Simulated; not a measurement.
# Cs2Br6Sn, PBE: a self-consistent calculation at fixed positions

Program: an electronic-structure code (development build), plane waves with its own PAW datasets. The cell is a known structure type with other elements put in, at an estimated volume. It was generated, and needn't be a real material.

## Input

Lengths are in Å, energies in eV and positions fractional. Keys for the starting density, mixing and convergence are left out.

```yaml
crystal:
  lattice:
    - [0.0, 5.33634, 5.33634]
    - [5.33634, 0.0, 5.33634]
    - [5.33634, 5.33634, 0.0]
  atoms:
    - { symbol: Cs, position: [0.25, 0.25, 0.25] }
    - { symbol: Cs, position: [0.75, 0.75, 0.75] }
    - { symbol: Br, position: [0.76, 0.24, 0.24] }
    - { symbol: Br, position: [0.24, 0.76, 0.24] }
    - { symbol: Br, position: [0.24, 0.76, 0.76] }
    - { symbol: Br, position: [0.76, 0.24, 0.76] }
    - { symbol: Br, position: [0.24, 0.24, 0.76] }
    - { symbol: Br, position: [0.76, 0.76, 0.24] }
    - { symbol: Sn, position: [0.0, 0.0, 0.0] }
kpoints:
  mp_grid: { grid: [3, 3, 3], shift: [0.0, 0.0, 0.0] }
magnetization:
  spin_polarized: false
scf:
  occupations: { method: fermi_dirac }
  lower_state_search: "off"
hamiltonian:
  pseudopotentials: { kind: paw }
  xc: pbe
basis:
  ecutwfc: 420
```

## Result

- Free energy: -34075.7593 eV per cell, -3786.1955 eV per atom (its zero depends on the PAW datasets)
- Energy extrapolated to zero smearing: -34075.7592 eV per cell
- Valence electrons: 74
- k-points at the start of the run: 4
- Spin: not polarised

Electrons near each atom are the smooth valence density's integral over a sphere (radii in Å: Cs 1.40, Br 1.40, Sn 1.40). The spheres may overlap, only waves up to 11 Å⁻¹ are summed, and the values aren't ionic charges.

| Atom | Electrons |
|---|---|
| Cs 1 | 6.69 |
| Cs 2 | 6.69 |
| Br 3 | 6.12 |
| Br 4 | 6.12 |
| Br 5 | 6.12 |
| Br 6 | 6.12 |
| Br 7 | 6.12 |
| Br 8 | 6.12 |
| Sn 9 | 12.31 |

Long-wave Fourier components of the smooth valence density, as its integral over the cell times exp(-iG·r), in electrons:

| h k l | d, Å | Re | Im |
|---|---|---|---|
| 0 0 1 | 6.162 | 14.0 | 0.00 |
| 0 1 0 | 6.162 | 14.0 | 0.00 |
| 1 0 0 | 6.162 | 14.0 | 0.00 |
| 1 1 1 | 6.162 | 14.0 | 0.00 |
| 0 1 1 | 5.336 | 9.79 | 0.00 |
| 1 0 1 | 5.336 | 9.79 | 0.00 |
| 1 1 0 | 5.336 | 9.79 | 0.00 |
| 0 1 -1 | 3.773 | 10.1 | 0.00 |
| 1 0 -1 | 3.773 | 10.1 | 0.00 |
| 1 1 2 | 3.773 | 10.1 | 0.00 |
| 1 2 1 | 3.773 | 10.1 | 0.00 |
| 1 -1 0 | 3.773 | 10.1 | 0.00 |
| 2 1 1 | 3.773 | 10.1 | 0.00 |
| 0 1 2 | 3.218 | 8.10 | 0.00 |

This state isn't known to be the ground state.
